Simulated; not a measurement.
# Tb4Te3, r2SCAN: a self-consistent calculation at fixed positions

Program: an electronic-structure code (development build), plane waves with its own PAW datasets. The cell is a crystal's, with a point defect. It was generated, and needn't be a real material.

## Input

Lengths are in Å, energies in eV and positions fractional. Keys for the starting density, mixing and convergence are left out.

```yaml
crystal:
  lattice:
    - [-6.312659, 0.021263, -0.004081]
    - [0.004081, -0.001689, 6.334019]
    - [3.133026, 6.269496, -3.166657]
  atoms:
    - { symbol: Tb, position: [0.051979, 0.040624, 0.110814] }
    - { symbol: Tb, position: [0.556497, 0.589001, 0.004402] }
    - { symbol: Tb, position: [0.750074, 0.26545, 0.454885] }
    - { symbol: Tb, position: [0.23265, 0.749435, 0.475291] }
    - { symbol: Te, position: [0.760319, 0.802365, 0.581926] }
    - { symbol: Te, position: [0.08971, 0.566462, 0.027062] }
    - { symbol: Te, position: [0.491519, 0.00911, 0.978329] }
kpoints:
  mp_grid: { grid: [3, 3, 3], shift: [0.5, 0.5, 0.0] }
magnetization:
  spin_polarized: false
scf:
  occupations: { method: fermi_dirac }
  lower_state_search: standard
hamiltonian:
  pseudopotentials: { kind: paw }
  xc: r2scan
basis:
  ecutwfc: 500
```

## Result

- Free energy: -60797.5661 eV per cell, -8685.3666 eV per atom (its zero depends on the PAW datasets)
- Energy extrapolated to zero smearing: -60797.1673 eV per cell
- Valence electrons: 124
- k-points at the start of the run: 14
- Spin: not polarised

Electrons near each atom are the smooth valence density's integral over a sphere (radii in Å: Tb 1.40, Te 1.40). The spheres may overlap, only waves up to 11 Å⁻¹ are summed, and the values aren't ionic charges.

| Atom | Electrons |
|---|---|
| Tb 1 | 16.79 |
| Tb 2 | 16.81 |
| Tb 3 | 16.74 |
| Tb 4 | 16.78 |
| Te 5 | 14.20 |
| Te 6 | 14.33 |
| Te 7 | 14.33 |

Long-wave Fourier components of the smooth valence density, as its integral over the cell times exp(-iG·r), in electrons:

| h k l | d, Å | Re | Im |
|---|---|---|---|
| 0 0 1 | 6.279 | 12.3 | -11.8 |
| 0 1 -1 | 5.657 | 6.87 | 1.48 |
| 1 0 0 | 5.655 | 0.79 | 6.02 |
| 0 1 0 | 5.654 | 5.88 | 22.1 |
| 1 0 -1 | 5.625 | 0.88 | -4.59 |
| 1 -1 0 | 4.474 | -12.6 | 2.72 |
| 1 1 -1 | 4.468 | -12.8 | 8.62 |
| 1 -1 1 | 3.653 | 15.6 | 4.95 |
| 1 1 0 | 3.648 | 18.0 | -3.98 |
| 1 -1 -1 | 3.635 | 19.7 | -0.08 |
| 1 1 -2 | 3.633 | 12.6 | -8.22 |
| 1 0 1 | 3.500 | -13.3 | -24.2 |
| 0 1 -2 | 3.493 | -17.4 | 25.5 |
| 0 1 1 | 3.491 | -9.68 | -3.60 |

This state isn't known to be the ground state.
